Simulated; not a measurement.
# Pb4P4, BLYP: a self-consistent calculation at fixed positions

Program: an electronic-structure code (development build), plane waves with its own PAW datasets. The cell is a known structure type with other elements put in, at an estimated volume, with no exact symmetry. It was generated, and needn't be a real material.

## Input

Lengths are in Å, energies in eV and positions fractional. Keys for the starting density, mixing and convergence are left out.

```yaml
crystal:
  lattice:
    - [2.0791305, 3.6131125, -0.00693436]
    - [-2.07017308, 3.60794125, -0.00608108]
    - [-0.00288824, -0.02541772, 14.11212757]
  atoms:
    - { symbol: Pb, position: [0.299961, 0.297036, 0.074067] }
    - { symbol: Pb, position: [0.734559, 0.685028, 0.619091] }
    - { symbol: Pb, position: [0.370187, 0.281525, 0.395561] }
    - { symbol: Pb, position: [0.65233, 0.764042, 0.88106] }
    - { symbol: P, position: [0.14262, 0.906025, 0.979753] }
    - { symbol: P, position: [0.067031, 0.918283, 0.457153] }
    - { symbol: P, position: [0.589547, 0.635575, 0.257576] }
    - { symbol: P, position: [0.252012, 0.38258, 0.739073] }
kpoints:
  mp_grid: { grid: [5, 5, 2], shift: [0.5, 0.0, 0.5] }
magnetization:
  spin_polarized: false
scf:
  occupations: { method: fermi_dirac }
  lower_state_search: "off"
hamiltonian:
  pseudopotentials: { kind: paw }
  xc: blyp
basis:
  ecutwfc: 420
```

## Result

- Free energy: -50772.1264 eV per cell, -6346.5158 eV per atom (its zero depends on the PAW datasets)
- Energy extrapolated to zero smearing: -50772.0351 eV per cell
- Valence electrons: 76
- k-points at the start of the run: 25
- Spin: not polarised

Electrons near each atom are the smooth valence density's integral over a sphere (radii in Å: Pb 1.40, P 1.39). The spheres may overlap, only waves up to 11 Å⁻¹ are summed, and the values aren't ionic charges.

| Atom | Electrons |
|---|---|
| Pb 1 | 12.09 |
| Pb 2 | 11.98 |
| Pb 3 | 12.16 |
| Pb 4 | 12.13 |
| P 5 | 4.81 |
| P 6 | 4.54 |
| P 7 | 4.02 |
| P 8 | 4.31 |

Long-wave Fourier components of the smooth valence density, as its integral over the cell times exp(-iG·r), in electrons:

| h k l | d, Å | Re | Im |
|---|---|---|---|
| 0 0 1 | 14.112 | 0.95 | 3.39 |
| 0 0 2 | 7.056 | 11.4 | 4.99 |
| 0 0 3 | 4.704 | 7.82 | -4.72 |
| 1 1 0 | 3.611 | -23.9 | 2.44 |
| 1 0 0 | 3.602 | -12.9 | -3.11 |
| 0 1 0 | 3.594 | -6.14 | 2.63 |
| 0 0 4 | 3.528 | -19.2 | -0.50 |
| 1 1 -1 | 3.501 | -10.6 | 4.04 |
| 1 1 1 | 3.495 | 6.18 | -8.46 |
| 1 0 -1 | 3.491 | 13.2 | -6.73 |
| 1 0 1 | 3.488 | -15.6 | -1.88 |
| 0 1 -1 | 3.484 | 18.8 | 0.22 |
| 0 1 1 | 3.481 | -14.2 | -0.14 |
| 1 1 -2 | 3.219 | 0.69 | 1.18 |

This state isn't known to be the ground state.
